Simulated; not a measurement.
# HCl, a composed functional: a self-consistent calculation at fixed positions

Program: an electronic-structure code (development build), plane waves with its own PAW datasets. The cell matches entry 9014578 of the Crystallography Open Database, at 0.967 times its volume per atom.

## Input

Lengths are in Å, energies in eV and positions fractional. Keys for the starting density, mixing and convergence are left out.

```yaml
crystal:
  lattice:
    - [0.0, 2.710765, 2.710765]
    - [2.710765, 0.0, 2.710765]
    - [2.710765, 2.710765, 0.0]
  atoms:
    - { symbol: H, position: [0.0, 0.0, 0.0] }
    - { symbol: Cl, position: [0.5, 0.5, 0.5] }
kpoints:
  mp_grid: { grid: [6, 6, 6], shift: [0.0, 0.0, 0.0] }
magnetization:
  spin_polarized: false
scf:
  occupations: { method: fermi_dirac }
  lower_state_search: "off"
hamiltonian:
  pseudopotentials: { kind: paw }
  xc: { exchange: b88, correlation: lyp }
basis:
  ecutwfc: 420
```

## Result

- Free energy: -1098.1611 eV per cell, -549.0805 eV per atom (its zero depends on the PAW datasets)
- Energy extrapolated to zero smearing: -1098.1524 eV per cell
- Valence electrons: 8
- k-points at the start of the run: 16
- Spin: not polarised

Electrons near each atom are the smooth valence density's integral over a sphere (radii in Å: H 0.66, Cl 1.28). The spheres may overlap, only waves up to 11 Å⁻¹ are summed, and the values aren't ionic charges.

| Atom | Electrons |
|---|---|
| H 1 | 0.32 |
| Cl 2 | 5.93 |

Long-wave Fourier components of the smooth valence density, as its integral over the cell times exp(-iG·r), in electrons:

| h k l | d, Å | Re | Im |
|---|---|---|---|
| 0 0 1 | 3.130 | -3.18 | 0.00 |
| 0 1 0 | 3.130 | -3.18 | 0.00 |
| 1 0 0 | 3.130 | -3.18 | 0.00 |
| 1 1 1 | 3.130 | -3.18 | 0.00 |
| 0 1 1 | 2.711 | 3.29 | 0.00 |
| 1 0 1 | 2.711 | 3.29 | 0.00 |
| 1 1 0 | 2.711 | 3.29 | 0.00 |
| 1 2 1 | 1.917 | 1.38 | 0.00 |
| 2 1 1 | 1.917 | 1.38 | 0.00 |
| 0 1 -1 | 1.917 | 1.38 | 0.00 |
| 1 0 -1 | 1.917 | 1.38 | 0.00 |
| 1 1 2 | 1.917 | 1.38 | 0.00 |
| 1 -1 0 | 1.917 | 1.38 | 0.00 |
| 0 1 2 | 1.635 | -0.39 | 0.00 |

This state isn't known to be the ground state.
